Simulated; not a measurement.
# Na6Mo2O6N2, r2SCAN: a self-consistent calculation at fixed positions

Program: an electronic-structure code (development build), plane waves with its own PAW datasets. The cell is strained, with displaced atoms. It was generated, and needn't be a real material.

## Input

Lengths are in Å, energies in eV and positions fractional. Keys for the starting density, mixing and convergence are left out.

```yaml
crystal:
  lattice:
    - [7.161591, 0.092594, 0.073562]
    - [0.079861, 6.046017, 0.203305]
    - [0.057242, 0.183422, 5.447555]
  atoms:
    - { symbol: Na, position: [0.248164, 0.318061, 0.002571] }
    - { symbol: Na, position: [0.260372, 0.681917, 0.485384] }
    - { symbol: Na, position: [0.742015, 0.33683, 0.002768] }
    - { symbol: Na, position: [0.745268, 0.67122, 0.492198] }
    - { symbol: Mo, position: [0.015665, 0.836442, 0.988628] }
    - { symbol: Mo, position: [0.524543, 0.158203, 0.505314] }
    - { symbol: O, position: [0.214529, 0.679508, 0.88997] }
    - { symbol: O, position: [0.288124, 0.311821, 0.404375] }
    - { symbol: O, position: [0.806268, 0.695414, 0.8932] }
    - { symbol: O, position: [0.705884, 0.324977, 0.402483] }
    - { symbol: Na, position: [0.475212, 0.845718, 0.971116] }
    - { symbol: Na, position: [0.997233, 0.151994, 0.478098] }
    - { symbol: "N", position: [0.49116, 0.189662, 0.818488] }
    - { symbol: "N", position: [0.989588, 0.827088, 0.299576] }
    - { symbol: O, position: [0.991903, 0.099821, 0.890485] }
    - { symbol: O, position: [0.495594, 0.906695, 0.39517] }
kpoints:
  mp_grid: { grid: [3, 3, 4], shift: [0.5, 0.0, 0.5] }
magnetization:
  spin_polarized: false
scf:
  occupations: { method: fermi_dirac, width: 0.0864 }
  lower_state_search: "off"
hamiltonian:
  pseudopotentials: { kind: paw }
  xc: r2scan
basis:
  ecutwfc: 500
```

## Result

- Free energy: -23057.2188 eV per cell, -1441.0762 eV per atom (its zero depends on the PAW datasets)
- Energy extrapolated to zero smearing: -23057.2188 eV per cell
- Valence electrons: 128
- k-points at the start of the run: 18
- Spin: not polarised

Electrons near each atom are the smooth valence density's integral over a sphere (radii in Å: Na 1.40, Mo 1.40, O 0.95, N 1.02). The spheres may overlap, only waves up to 11 Å⁻¹ are summed, and the values aren't ionic charges.

| Atom | Electrons |
|---|---|
| Na 1 | 8.56 |
| Na 2 | 8.51 |
| Na 3 | 8.50 |
| Na 4 | 8.54 |
| Mo 5 | 14.91 |
| Mo 6 | 14.57 |
| O 7 | 5.82 |
| O 8 | 5.66 |
| O 9 | 5.74 |
| O 10 | 5.87 |
| Na 11 | 8.49 |
| Na 12 | 8.47 |
| N 13 | 5.06 |
| N 14 | 5.14 |
| O 15 | 5.95 |
| O 16 | 5.90 |

Long-wave Fourier components of the smooth valence density, as its integral over the cell times exp(-iG·r), in electrons:

| h k l | d, Å | Re | Im |
|---|---|---|---|
| 1 0 0 | 7.159 | -0.57 | -0.63 |
| 0 1 0 | 6.034 | 10.9 | 0.26 |
| 0 0 1 | 5.438 | -0.12 | 0.75 |
| 1 1 0 | 4.672 | 3.16 | 10.8 |
| 1 -1 0 | 4.558 | -1.79 | -12.9 |
| 1 0 1 | 4.371 | 15.6 | -3.60 |
| 1 0 -1 | 4.290 | 14.7 | -3.57 |
| 0 1 1 | 4.181 | -2.50 | 10.9 |
| 0 1 -1 | 3.912 | 1.76 | 8.75 |
| 1 1 1 | 3.662 | 3.66 | 0.02 |
| 2 0 0 | 3.579 | 3.20 | 0.28 |
| 1 -1 -1 | 3.560 | 4.15 | -2.23 |
| 1 1 -1 | 3.436 | 5.39 | 0.61 |
| 1 -1 1 | 3.429 | 4.66 | -3.55 |

This state isn't known to be the ground state.
